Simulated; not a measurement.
# Rh3EuB, r2SCAN: a self-consistent calculation at fixed positions

Program: an electronic-structure code (development build), plane waves with its own PAW datasets. The cell matches entry 1511116 of the Crystallography Open Database, at 1.048 times its volume per atom.

## Input

Lengths are in Å, energies in eV and positions fractional. Keys for the starting density, mixing and convergence are left out.

```yaml
crystal:
  lattice:
    - [4.2541239, 0.0, 0.0]
    - [0.0, 4.2541239, 0.0]
    - [0.0, 0.0, 4.2541239]
  atoms:
    - { symbol: Rh, position: [0.0, 0.5, 0.5], spin: 1.0 }
    - { symbol: Rh, position: [0.5, 0.0, 0.5], spin: 1.0 }
    - { symbol: Rh, position: [0.5, 0.5, 0.0], spin: 1.0 }
    - { symbol: Eu, position: [0.0, 0.0, 0.0], spin: 7.0 }
    - { symbol: B, position: [0.5, 0.5, 0.5] }
kpoints:
  mp_grid: { grid: [4, 4, 4], shift: [0.0, 0.0, 0.0] }
magnetization:
  spin_polarized: true
scf:
  occupations: { method: fermi_dirac }
hamiltonian:
  pseudopotentials: { kind: paw }
  xc: r2scan
basis:
  ecutwfc: 500
```

## Result

- Free energy: -28185.3856 eV per cell, -5637.0771 eV per atom (its zero depends on the PAW datasets)
- Energy extrapolated to zero smearing: -28185.2859 eV per cell
- Valence electrons: 71
- k-points at the start of the run: 36 (the crystal's symmetry wasn't imposed)
- Spin: collinear
- Total spin moment of the cell: about 5.9 μB

Electrons near each atom are the smooth valence density's integral over a sphere (radii in Å: Rh 1.40, Eu 1.40, B 1.15). The spheres may overlap, only waves up to 11 Å⁻¹ are summed, and the values aren't ionic charges. The spin moments are the program's own, from other spheres that don't overlap.

| Atom | Electrons | Spin moment, μB |
|---|---|---|
| Rh 1 | 16.40 | -0.24 |
| Rh 2 | 16.40 | -0.23 |
| Rh 3 | 16.40 | -0.24 |
| Eu 4 | 14.87 | 6.47 |
| B 5 | 3.27 | 0.01 |

Long-wave Fourier components of the smooth valence density, as its integral over the cell times exp(-iG·r), in electrons:

| h k l | d, Å | Re | Im |
|---|---|---|---|
| 0 0 1 | 4.254 | -2.99 | 0.00 |
| 0 1 0 | 4.254 | -2.99 | 0.00 |
| 1 0 0 | 4.254 | -2.99 | 0.00 |
| 0 1 1 | 3.008 | 0.24 | 0.00 |
| 0 1 -1 | 3.008 | 0.24 | 0.00 |
| 1 0 1 | 3.008 | 0.24 | 0.00 |
| 1 0 -1 | 3.008 | 0.24 | 0.00 |
| 1 1 0 | 3.008 | 0.24 | 0.00 |
| 1 -1 0 | 3.008 | 0.24 | 0.00 |
| 1 1 1 | 2.456 | 33.3 | 0.00 |
| 1 1 -1 | 2.456 | 33.3 | 0.00 |
| 1 -1 1 | 2.456 | 33.3 | 0.00 |
| 1 -1 -1 | 2.456 | 33.3 | 0.00 |
| 0 0 2 | 2.127 | 28.9 | 0.00 |

This state isn't known to be the ground state.
